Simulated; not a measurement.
# PtLu, PBE0: a self-consistent calculation at fixed positions

Program: an electronic-structure code (development build), plane waves with its own PAW datasets. The cell is a known structure type with other elements put in, at an estimated volume. It was generated, and needn't be a real material.

## Input

Lengths are in Å, energies in eV and positions fractional. Keys for the starting density, mixing and convergence are left out.

```yaml
crystal:
  lattice:
    - [3.389453, 0.0, 0.0]
    - [0.0, 3.389453, 0.0]
    - [0.0, 0.0, 3.389453]
  atoms:
    - { symbol: Pt, position: [0.0, 0.0, 0.0] }
    - { symbol: Lu, position: [0.5, 0.5, 0.5] }
kpoints:
  mp_grid: { grid: [3, 3, 3], shift: [0, 0, 0] }
magnetization:
  spin_polarized: false
scf:
  occupations: { method: fermi_dirac, width: 0.033 }
hamiltonian:
  pseudopotentials: { kind: paw }
  xc: pbe0
basis:
  ecutwfc: 420
```

## Result

The hybrid ran on the mesh above. Its free energy and density were then corrected to a 5×5×5 mesh, by adding the change that a PBE run showed between the two meshes.

- Free energy: -27254.9232 eV per cell, -13627.4616 eV per atom (its zero depends on the PAW datasets)
- Valence electrons: 43
- k-points at the start of the run: 4
- Spin: not polarised

Electrons near each atom are the smooth valence density's integral over a sphere (radii in Å: Pt 1.40, Lu 1.40). The spheres may overlap, only waves up to 11 Å⁻¹ are summed, and the values aren't ionic charges.

| Atom | Electrons |
|---|---|
| Pt 1 | 17.09 |
| Lu 2 | 22.96 |

Long-wave Fourier components of the smooth valence density, as the integral over the cell of the density times exp(-iG·r), in electrons:

| h k l | d, Å | Re | Im |
|---|---|---|---|
| 0 0 1 | 3.389 | -6.21 | 0.00 |
| 0 1 0 | 3.389 | -6.21 | 0.00 |
| 1 0 0 | 3.389 | -6.21 | 0.00 |
| 0 1 1 | 2.397 | 23.2 | 0.00 |
| 0 1 -1 | 2.397 | 23.2 | 0.00 |
| 1 0 1 | 2.397 | 23.2 | 0.00 |
| 1 0 -1 | 2.397 | 23.2 | 0.00 |
| 1 1 0 | 2.397 | 23.2 | 0.00 |
| 1 -1 0 | 2.397 | 23.2 | 0.00 |
| 1 1 1 | 1.957 | -6.29 | 0.00 |
| 1 1 -1 | 1.957 | -6.29 | 0.00 |
| 1 -1 1 | 1.957 | -6.29 | 0.00 |
| 1 -1 -1 | 1.957 | -6.29 | 0.00 |
| 0 0 2 | 1.695 | 14.8 | 0.00 |

This state isn't known to be the ground state.
